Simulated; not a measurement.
# SmZn, PBE: a self-consistent calculation at fixed positions

Program: an electronic-structure code (development build), plane waves with its own PAW datasets. The system is an isolated atom, molecule or cluster in a periodic box.

## Input

Lengths are in Å, energies in eV and positions fractional. Keys for the starting density, mixing and convergence are left out.

```yaml
crystal:
  lattice:
    - [14.893385, 0.0, 0.0]
    - [0.0, 9.807746, 0.0]
    - [0.0, 0.0, 11.019116]
  atoms:
    - { symbol: Sm, position: [0.491064, 0.474956, 0.658309] }
    - { symbol: Zn, position: [0.785242, 0.438797, 0.630147] }
kpoints:
  mp_grid: { grid: [1, 1, 1], shift: [0.0, 0.0, 0.0] }
magnetization:
  spin_polarized: false
scf:
  occupations: { method: fermi_dirac }
  lower_state_search: "off"
hamiltonian:
  pseudopotentials: { kind: paw }
  xc: pbe
basis:
  ecutwfc: 420
```

## Result

- Free energy: -11555.1514 eV per cell, -5777.5757 eV per atom (its zero depends on the PAW datasets)
- Energy extrapolated to zero smearing: -11554.6720 eV per cell
- Valence electrons: 28
- k-points at the start of the run: 1
- Spin: not polarised

Electrons near each atom are the smooth valence density's integral over a sphere (radii in Å: Sm 1.40, Zn 1.40). The spheres may overlap, only waves up to 11 Å⁻¹ are summed, and the values aren't ionic charges.

| Atom | Electrons |
|---|---|
| Sm 1 | 13.60 |
| Zn 2 | 10.82 |

Long-wave Fourier components of the smooth valence density, as its integral over the cell times exp(-iG·r), in electrons:

| h k l | d, Å | Re | Im |
|---|---|---|---|
| 1 0 0 | 14.893 | -12.8 | 10.6 |
| 0 0 1 | 11.019 | -16.1 | 21.0 |
| 0 1 0 | 9.808 | -25.2 | -6.62 |
| 1 0 1 | 8.858 | -1.29 | -17.4 |
| 1 0 -1 | 8.858 | 13.6 | 3.11 |
| 1 1 0 | 8.191 | 15.7 | -8.15 |
| 1 -1 0 | 8.191 | 7.71 | -10.7 |
| 2 0 0 | 7.447 | 3.76 | 6.33 |
| 0 1 1 | 7.326 | 19.4 | -15.0 |
| 0 1 -1 | 7.326 | 9.66 | 23.1 |
| 1 1 1 | 6.574 | -2.88 | 18.2 |
| 1 1 -1 | 6.574 | -13.9 | -6.49 |
| 1 -1 1 | 6.574 | 4.70 | 13.6 |
| 1 -1 -1 | 6.574 | -10.8 | 0.23 |

This state isn't known to be the ground state.
